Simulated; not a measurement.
# Ge2Cl5BrRb2, Hartree-Fock: a self-consistent calculation at fixed positions

Program: an electronic-structure code (development build), plane waves with its own PAW datasets. The cell is a crystal's, with a point defect. It was generated, and needn't be a real material.

## Input

Lengths are in Å, energies in eV and positions fractional. Keys for the starting density, mixing and convergence are left out.

```yaml
crystal:
  lattice:
    - [8.126028, -0.139274, -0.072546]
    - [-0.121019, 7.179938, -0.095689]
    - [-1.710493, -0.04828, 5.928129]
  atoms:
    - { symbol: Ge, position: [0.111805, 0.238201, 0.095084] }
    - { symbol: Ge, position: [0.891825, 0.74622, 0.923753] }
    - { symbol: Cl, position: [0.138141, 0.240135, 0.684113] }
    - { symbol: Br, position: [0.897824, 0.754615, 0.35558] }
    - { symbol: Cl, position: [0.322711, 0.994023, 0.173471] }
    - { symbol: Cl, position: [0.678701, 0.511188, 0.811006] }
    - { symbol: Cl, position: [0.673089, 0.984472, 0.79907] }
    - { symbol: Cl, position: [0.335753, 0.487822, 0.193966] }
    - { symbol: Rb, position: [0.717488, 0.249889, 0.330737] }
    - { symbol: Rb, position: [0.283028, 0.751211, 0.680002] }
kpoints:
  mp_grid: { grid: [1, 2, 2], shift: [0, 0, 0] }
magnetization:
  spin_polarized: false
scf:
  occupations: { method: fermi_dirac }
hamiltonian:
  pseudopotentials: { kind: paw }
  xc: hf
basis:
  ecutwfc: 420
```

## Result

The hybrid ran on the mesh above. Its free energy and density were then corrected to a 3×3×3 mesh, by adding the change that a PBE run showed between the two meshes.

- Free energy: -23049.4551 eV per cell, -2304.9455 eV per atom (its zero depends on the PAW datasets)
- Valence electrons: 88
- k-points at the start of the run: 4
- Spin: not polarised

Electrons near each atom are the smooth valence density's integral over a sphere (radii in Å: Ge 1.40, Cl 1.28, Br 1.40, Rb 1.40). The spheres may overlap, only waves up to 11 Å⁻¹ are summed, and the values aren't ionic charges.

| Atom | Electrons |
|---|---|
| Ge 1 | 12.27 |
| Ge 2 | 12.39 |
| Cl 3 | 6.22 |
| Br 4 | 6.14 |
| Cl 5 | 6.24 |
| Cl 6 | 6.26 |
| Cl 7 | 6.24 |
| Cl 8 | 6.23 |
| Rb 9 | 7.43 |
| Rb 10 | 7.45 |

Long-wave Fourier components of the smooth valence density, as its integral over the cell times exp(-iG·r), in electrons:

| h k l | d, Å | Re | Im |
|---|---|---|---|
| 1 0 0 | 7.783 | 13.8 | -1.23 |
| 0 1 0 | 7.175 | 1.32 | 0.66 |
| 0 0 1 | 5.911 | 17.4 | 0.36 |
| 1 0 -1 | 5.532 | 17.2 | -0.23 |
| 1 -1 0 | 5.384 | 11.7 | -1.78 |
| 1 1 0 | 5.173 | -9.52 | -0.77 |
| 0 1 -1 | 4.623 | 15.3 | 0.39 |
| 0 1 1 | 4.503 | -14.2 | 0.53 |
| 1 -1 -1 | 4.388 | 14.3 | -1.02 |
| 1 1 -1 | 4.373 | -14.2 | 0.11 |
| 1 0 1 | 4.167 | 0.73 | -1.28 |
| 2 0 0 | 3.891 | -16.2 | -0.35 |
| 2 0 -1 | 3.786 | -3.28 | 3.04 |
| 1 -1 1 | 3.668 | 14.3 | -1.16 |

This state isn't known to be the ground state.
